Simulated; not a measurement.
# SnBa2O4, r2SCAN with spin-orbit coupling: a self-consistent calculation at fixed positions

Program: an electronic-structure code (development build), plane waves with its own PAW datasets. The cell is strained, with displaced atoms. It was generated, and needn't be a real material.

## Input

Lengths are in Å, energies in eV and positions fractional. Keys for the starting density, mixing and convergence are left out.

```yaml
crystal:
  lattice:
    - [0.022618, 4.167205, 0.022126]
    - [4.027984, 0.022618, 0.027335]
    - [1.981386, 2.059366, -6.429944]
  atoms:
    - { symbol: Sn, position: [0.987534, 0.019886, 0.007676] }
    - { symbol: Ba, position: [0.356116, 0.352288, 0.286776] }
    - { symbol: Ba, position: [0.662853, 0.590379, 0.720691] }
    - { symbol: O, position: [0.957304, 0.47806, 0.004941] }
    - { symbol: O, position: [0.492471, 0.027151, 0.000515] }
    - { symbol: O, position: [0.161054, 0.121741, 0.686943] }
    - { symbol: O, position: [0.858505, 0.836354, 0.309633] }
kpoints:
  mp_grid: { grid: [5, 5, 3], shift: [0.5, 0.5, 0.5] }
magnetization:
  noncollinear: true
  spin_orbit: true
scf:
  occupations: { method: fermi_dirac }
hamiltonian:
  pseudopotentials: { kind: paw_fr }
  xc: r2scan
basis:
  ecutwfc: 500
```

## Result

- Free energy: -20211.4992 eV per cell, -2887.3570 eV per atom (its zero depends on the PAW datasets)
- Energy extrapolated to zero smearing: -20211.4992 eV per cell
- Valence electrons: 58
- k-points at the start of the run: 38
- Spin: spinor wavefunctions, with every site's spin moment under 0.01 μB

Electrons near each atom are the smooth valence density's integral over a sphere (radii in Å: Sn 1.40, Ba 1.40, O 0.95). The spheres may overlap, only waves up to 11 Å⁻¹ are summed, and the values aren't ionic charges.

| Atom | Electrons |
|---|---|
| Sn 1 | 13.11 |
| Ba 2 | 7.44 |
| Ba 3 | 7.45 |
| O 4 | 5.89 |
| O 5 | 5.82 |
| O 6 | 5.68 |
| O 7 | 5.73 |

Long-wave Fourier components of the smooth valence density, as the integral over the cell of the density times exp(-iG·r), in electrons:

| h k l | d, Å | Re | Im |
|---|---|---|---|
| 0 0 1 | 6.454 | 16.0 | -0.73 |
| 1 0 0 | 3.978 | 9.73 | 1.89 |
| 1 0 1 | 3.953 | 8.13 | 1.60 |
| 0 1 0 | 3.860 | 8.69 | -3.26 |
| 0 1 1 | 3.830 | 9.31 | -3.18 |
| 0 0 2 | 3.227 | 3.86 | -0.97 |
| 1 0 -1 | 3.009 | 5.22 | 2.57 |
| 1 0 2 | 2.977 | 4.65 | 0.36 |
| 0 1 -1 | 2.960 | 4.61 | -2.11 |
| 0 1 2 | 2.921 | 4.90 | -3.43 |
| 1 1 1 | 2.912 | 14.6 | -0.48 |
| 1 -1 0 | 2.880 | 13.7 | -3.16 |
| 1 1 0 | 2.671 | -3.89 | -1.75 |
| 1 1 2 | 2.637 | -6.36 | -2.38 |

This state isn't known to be the ground state.
